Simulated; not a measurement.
# Na4O8Co2Ge2, a composed functional: a self-consistent calculation at fixed positions

Program: an electronic-structure code (development build), plane waves with its own PAW datasets. The cell matches entry 1530341 of the Crystallography Open Database, at 0.996 times its volume per atom.

## Input

Lengths are in Å, energies in eV and positions fractional. Keys for the starting density, mixing and convergence are left out.

```yaml
crystal:
  lattice:
    - [5.318018, 0.0, 0.0]
    - [-0.001019, 7.164693, 0.0]
    - [0.0, 0.0, 5.595653]
  atoms:
    - { symbol: Na, position: [0.4842, 0.2504, 0.3212] }
    - { symbol: Na, position: [0.9842, 0.7504, 0.6788] }
    - { symbol: O, position: [0.9246, 0.2229, 0.3818] }
    - { symbol: O, position: [0.4246, 0.7229, 0.6182] }
    - { symbol: O, position: [0.4215, 0.5471, 0.1547] }
    - { symbol: O, position: [0.9215, 0.0471, 0.8453] }
    - { symbol: O, position: [0.3664, 0.9518, 0.2047] }
    - { symbol: O, position: [0.8664, 0.4518, 0.7953] }
    - { symbol: Na, position: [0.9967, 0.4862, 0.1804] }
    - { symbol: Na, position: [0.4967, 0.9862, 0.8196] }
    - { symbol: Co, position: [0.0, 0.0, 0.1855] }
    - { symbol: Co, position: [0.5, 0.5, 0.8145] }
    - { symbol: O, position: [0.8346, 0.7733, 0.2925] }
    - { symbol: O, position: [0.3346, 0.2733, 0.7075] }
    - { symbol: Ge, position: [0.0061, 0.2451, 0.6845] }
    - { symbol: Ge, position: [0.5061, 0.7451, 0.3155] }
kpoints:
  mp_grid: { grid: [4, 3, 3], shift: [0.5, 0.0, 0.5] }
magnetization:
  spin_polarized: false
scf:
  occupations: { method: fermi_dirac, width: 0.0222 }
  lower_state_search: "off"
hamiltonian:
  pseudopotentials: { kind: paw }
  xc: { exchange: pbe, correlation: lyp }
basis:
  ecutwfc: 420
```

## Result

- Free energy: -29340.1211 eV per cell, -1833.7576 eV per atom (its zero depends on the PAW datasets)
- Energy extrapolated to zero smearing: -29340.0834 eV per cell
- Valence electrons: 146
- k-points at the start of the run: 12
- Spin: not polarised

Electrons near each atom are the smooth valence density's integral over a sphere (radii in Å: Na 1.40, O 0.95, Co 1.39, Ge 1.40). The spheres may overlap, only waves up to 11 Å⁻¹ are summed, and the values aren't ionic charges.

| Atom | Electrons |
|---|---|
| Na 1 | 8.41 |
| Na 2 | 8.41 |
| O 3 | 5.75 |
| O 4 | 5.75 |
| O 5 | 5.76 |
| O 6 | 5.76 |
| O 7 | 5.73 |
| O 8 | 5.73 |
| Na 9 | 8.49 |
| Na 10 | 8.49 |
| Co 11 | 16.82 |
| Co 12 | 16.82 |
| O 13 | 5.75 |
| O 14 | 5.75 |
| Ge 15 | 15.03 |
| Ge 16 | 15.03 |

Long-wave Fourier components of the smooth valence density, as its integral over the cell times exp(-iG·r), in electrons:

| h k l | d, Å | Re | Im |
|---|---|---|---|
| 0 0 1 | 5.596 | 0.47 | 0.00 |
| 0 1 1 | 4.410 | 14.5 | -16.3 |
| 0 1 -1 | 4.410 | -14.5 | 16.3 |
| 1 -1 0 | 4.271 | 21.7 | 16.4 |
| 1 1 0 | 4.270 | 16.1 | -18.3 |
| 1 0 1 | 3.855 | 0.10 | -3.20 |
| 1 0 -1 | 3.855 | -0.10 | 3.20 |
| 0 2 0 | 3.582 | 3.76 | 0.91 |
| 1 -1 1 | 3.395 | 4.54 | -5.02 |
| 1 -1 -1 | 3.395 | 4.54 | -5.02 |
| 1 1 1 | 3.394 | 7.12 | 4.08 |
| 1 1 -1 | 3.394 | 7.12 | 4.08 |
| 0 2 1 | 3.017 | 44.0 | 1.54 |
| 0 2 -1 | 3.017 | 44.0 | 1.54 |

This state isn't known to be the ground state.
